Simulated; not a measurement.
# Tm2Ru2As2O2, PBE: a self-consistent calculation at fixed positions

Program: an electronic-structure code (development build), plane waves with its own PAW datasets. The cell is a known structure type with other elements put in, then strained and with its atoms displaced. It was generated, and needn't be a real material.

## Input

Lengths are in Å, energies in eV and positions fractional. Keys for the starting density, mixing and convergence are left out.

```yaml
crystal:
  lattice:
    - [3.949625, -0.001199, -0.003263]
    - [-0.001199, 3.959458, 0.001388]
    - [-0.006525, 0.002776, 7.907852]
  atoms:
    - { symbol: Tm, position: [0.244245, 0.255985, 0.120878] }
    - { symbol: Tm, position: [0.748278, 0.750795, 0.869105] }
    - { symbol: Ru, position: [0.757976, 0.24305, 0.515546] }
    - { symbol: Ru, position: [0.256563, 0.782196, 0.508624] }
    - { symbol: As, position: [0.234508, 0.276722, 0.664228] }
    - { symbol: As, position: [0.735137, 0.742937, 0.33794] }
    - { symbol: O, position: [0.757468, 0.253066, 0.001654] }
    - { symbol: O, position: [0.273318, 0.740548, 0.00157] }
kpoints:
  mp_grid: { grid: [5, 5, 3], shift: [0.5, 0.0, 0.0] }
magnetization:
  spin_polarized: false
scf:
  occupations: { method: fermi_dirac }
  lower_state_search: "off"
hamiltonian:
  pseudopotentials: { kind: paw }
  xc: pbe
basis:
  ecutwfc: 420
```

## Result

- Free energy: -48434.5420 eV per cell, -6054.3178 eV per atom (its zero depends on the PAW datasets)
- Energy extrapolated to zero smearing: -48434.1085 eV per cell
- Valence electrons: 120
- k-points at the start of the run: 38
- Spin: not polarised

Electrons near each atom are the smooth valence density's integral over a sphere (radii in Å: Tm 1.40, Ru 1.40, As 1.40, O 0.95). The spheres may overlap, only waves up to 11 Å⁻¹ are summed, and the values aren't ionic charges.

| Atom | Electrons |
|---|---|
| Tm 1 | 21.10 |
| Tm 2 | 21.04 |
| Ru 3 | 15.66 |
| Ru 4 | 15.64 |
| As 5 | 14.92 |
| As 6 | 14.56 |
| O 7 | 5.75 |
| O 8 | 5.75 |

Long-wave Fourier components of the smooth valence density, as its integral over the cell times exp(-iG·r), in electrons:

| h k l | d, Å | Re | Im |
|---|---|---|---|
| 0 0 1 | 7.908 | -2.28 | 3.18 |
| 0 1 0 | 3.959 | -0.56 | -0.06 |
| 0 0 2 | 3.954 | 22.6 | -3.69 |
| 1 0 0 | 3.950 | 0.10 | 0.07 |
| 0 1 1 | 3.541 | -7.40 | -1.29 |
| 0 1 -1 | 3.539 | 2.79 | -0.29 |
| 1 0 -1 | 3.536 | 5.73 | -2.07 |
| 1 0 1 | 3.531 | -6.29 | 0.47 |
| 0 1 2 | 2.799 | -45.1 | -0.40 |
| 1 -1 0 | 2.797 | 22.4 | 4.76 |
| 0 1 -2 | 2.797 | 50.6 | -3.20 |
| 1 0 -2 | 2.797 | 45.9 | 0.60 |
| 1 1 0 | 2.795 | -22.7 | -3.65 |
| 1 0 2 | 2.792 | -46.6 | -4.11 |

This state isn't known to be the ground state.
